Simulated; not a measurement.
# Si6Nb3, a composed functional: a self-consistent calculation at fixed positions

Program: an electronic-structure code (development build), plane waves with its own PAW datasets. The cell matches entry 1539276 of the Crystallography Open Database, at 1.018 times its volume per atom.

## Input

Lengths are in Å, energies in eV and positions fractional. Keys for the starting density, mixing and convergence are left out.

```yaml
crystal:
  lattice:
    - [4.823086, 0.0, 0.0]
    - [-2.411543, 4.176919, 0.0]
    - [0.0, 0.0, 6.628977]
  atoms:
    - { symbol: Si, position: [0.167, 0.334, 0.0] }
    - { symbol: Si, position: [0.833, 0.167, 0.66667] }
    - { symbol: Si, position: [0.666, 0.833, 0.33333] }
    - { symbol: Si, position: [0.833, 0.666, 0.0] }
    - { symbol: Si, position: [0.167, 0.833, 0.66667] }
    - { symbol: Si, position: [0.334, 0.167, 0.33333] }
    - { symbol: Nb, position: [0.5, 0.0, 0.0] }
    - { symbol: Nb, position: [0.5, 0.5, 0.66667] }
    - { symbol: Nb, position: [0.0, 0.5, 0.33333] }
kpoints:
  mp_grid: { grid: [3, 3, 2], shift: [0, 0, 0] }
magnetization:
  spin_polarized: false
scf:
  occupations: { method: fermi_dirac }
hamiltonian:
  pseudopotentials: { kind: paw }
  xc:
    exchange: pbe
    correlation: pbe
    exx: [{ coeff: 0.178, omega: 0.597 }, { coeff: 0.127 }]
basis:
  ecutwfc: 420
```

## Result

The hybrid ran on the mesh above. Its free energy and density were then corrected to a 4×4×3 mesh, by adding the change that a PBE run showed between the two meshes.

- Free energy: -17483.2273 eV per cell, -1942.5808 eV per atom (its zero depends on the PAW datasets)
- Valence electrons: 63
- k-points at the start of the run: 6
- Spin: not polarised

Electrons near each atom are the smooth valence density's integral over a sphere (radii in Å: Si 1.40, Nb 1.40). The spheres may overlap, only waves up to 11 Å⁻¹ are summed, and the values aren't ionic charges.

| Atom | Electrons |
|---|---|
| Si 1 | 3.59 |
| Si 2 | 3.59 |
| Si 3 | 3.59 |
| Si 4 | 3.59 |
| Si 5 | 3.59 |
| Si 6 | 3.59 |
| Nb 7 | 11.56 |
| Nb 8 | 11.56 |
| Nb 9 | 11.56 |

Long-wave Fourier components of the smooth valence density, as its integral over the cell times exp(-iG·r), in electrons:

| h k l | d, Å | Re | Im |
|---|---|---|---|
| 0 1 0 | 4.177 | -7.01 | 0.00 |
| 1 0 0 | 4.177 | -7.01 | 0.00 |
| 1 -1 0 | 4.177 | -7.01 | 0.00 |
| 0 1 1 | 3.534 | 12.9 | 0.00 |
| 0 1 -1 | 3.534 | 12.9 | 0.00 |
| 1 0 1 | 3.534 | -6.44 | -11.2 |
| 1 0 -1 | 3.534 | -6.44 | 11.2 |
| 1 -1 1 | 3.534 | -6.44 | 11.2 |
| 1 -1 -1 | 3.534 | -6.44 | -11.2 |
| 0 1 2 | 2.596 | 10.0 | 0.00 |
| 0 1 -2 | 2.596 | 10.0 | 0.00 |
| 1 0 2 | 2.596 | -5.02 | 8.69 |
| 1 0 -2 | 2.596 | -5.02 | -8.69 |
| 1 -1 2 | 2.596 | -5.02 | -8.69 |

This state isn't known to be the ground state.
